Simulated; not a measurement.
# K2Er2Te4, r2SCAN: a self-consistent calculation at fixed positions

Program: an electronic-structure code (development build), plane waves with its own PAW datasets. The cell is strained, with displaced atoms. It was generated, and needn't be a real material.

## Input

Lengths are in Å, energies in eV and positions fractional. Keys for the starting density, mixing and convergence are left out.

```yaml
crystal:
  lattice:
    - [6.65987, 3.84776, -0.003352]
    - [-2.218737, 3.845647, -0.001429]
    - [-0.002374, -2.568158, 8.145523]
  atoms:
    - { symbol: K, position: [0.254613, 0.729796, 0.503339] }
    - { symbol: K, position: [0.751622, 0.22809, 0.49495] }
    - { symbol: Er, position: [0.986012, 0.016561, 0.982797] }
    - { symbol: Er, position: [0.516248, 0.48611, 0.99639] }
    - { symbol: Te, position: [0.155563, 0.401783, 0.780633] }
    - { symbol: Te, position: [0.635711, 0.892511, 0.782723] }
    - { symbol: Te, position: [0.34612, 0.105972, 0.159862] }
    - { symbol: Te, position: [0.83885, 0.60323, 0.21356] }
kpoints:
  mp_grid: { grid: [3, 4, 3], shift: [0.5, 0.5, 0.0] }
magnetization:
  spin_polarized: false
scf:
  occupations: { method: fermi_dirac }
  lower_state_search: standard
hamiltonian:
  pseudopotentials: { kind: paw }
  xc: r2scan
basis:
  ecutwfc: 500
```

## Result

- Free energy: -55269.1896 eV per cell, -6908.6487 eV per atom (its zero depends on the PAW datasets)
- Energy extrapolated to zero smearing: -55268.8179 eV per cell
- Valence electrons: 126
- k-points at the start of the run: 18
- Spin: not polarised

Electrons near each atom are the smooth valence density's integral over a sphere (radii in Å: K 1.40, Er 1.40, Te 1.40). The spheres may overlap, only waves up to 11 Å⁻¹ are summed, and the values aren't ionic charges.

| Atom | Electrons |
|---|---|
| K 1 | 7.84 |
| K 2 | 7.84 |
| Er 3 | 19.88 |
| Er 4 | 19.97 |
| Te 5 | 14.21 |
| Te 6 | 14.27 |
| Te 7 | 14.26 |
| Te 8 | 14.26 |

Long-wave Fourier components of the smooth valence density, as its integral over the cell times exp(-iG·r), in electrons:

| h k l | d, Å | Re | Im |
|---|---|---|---|
| 0 0 1 | 8.144 | 41.7 | 4.69 |
| 1 0 0 | 7.597 | -2.12 | 3.10 |
| 1 0 -1 | 6.047 | -6.00 | 0.32 |
| 1 0 1 | 5.167 | 0.12 | -0.03 |
| 0 1 -1 | 4.284 | 2.58 | -7.87 |
| 0 1 0 | 4.283 | -0.54 | -2.91 |
| 0 0 2 | 4.072 | 8.62 | -2.24 |
| 1 0 -2 | 3.848 | 2.97 | -6.11 |
| 1 1 -1 | 3.800 | 20.9 | -3.60 |
| 2 0 0 | 3.799 | 5.48 | -0.97 |
| 1 -1 0 | 3.797 | 21.9 | 1.92 |
| 2 0 -1 | 3.669 | 0.27 | -2.01 |
| 1 1 0 | 3.668 | 2.03 | -0.54 |
| 1 -1 1 | 3.667 | 1.99 | -5.44 |

This state isn't known to be the ground state.
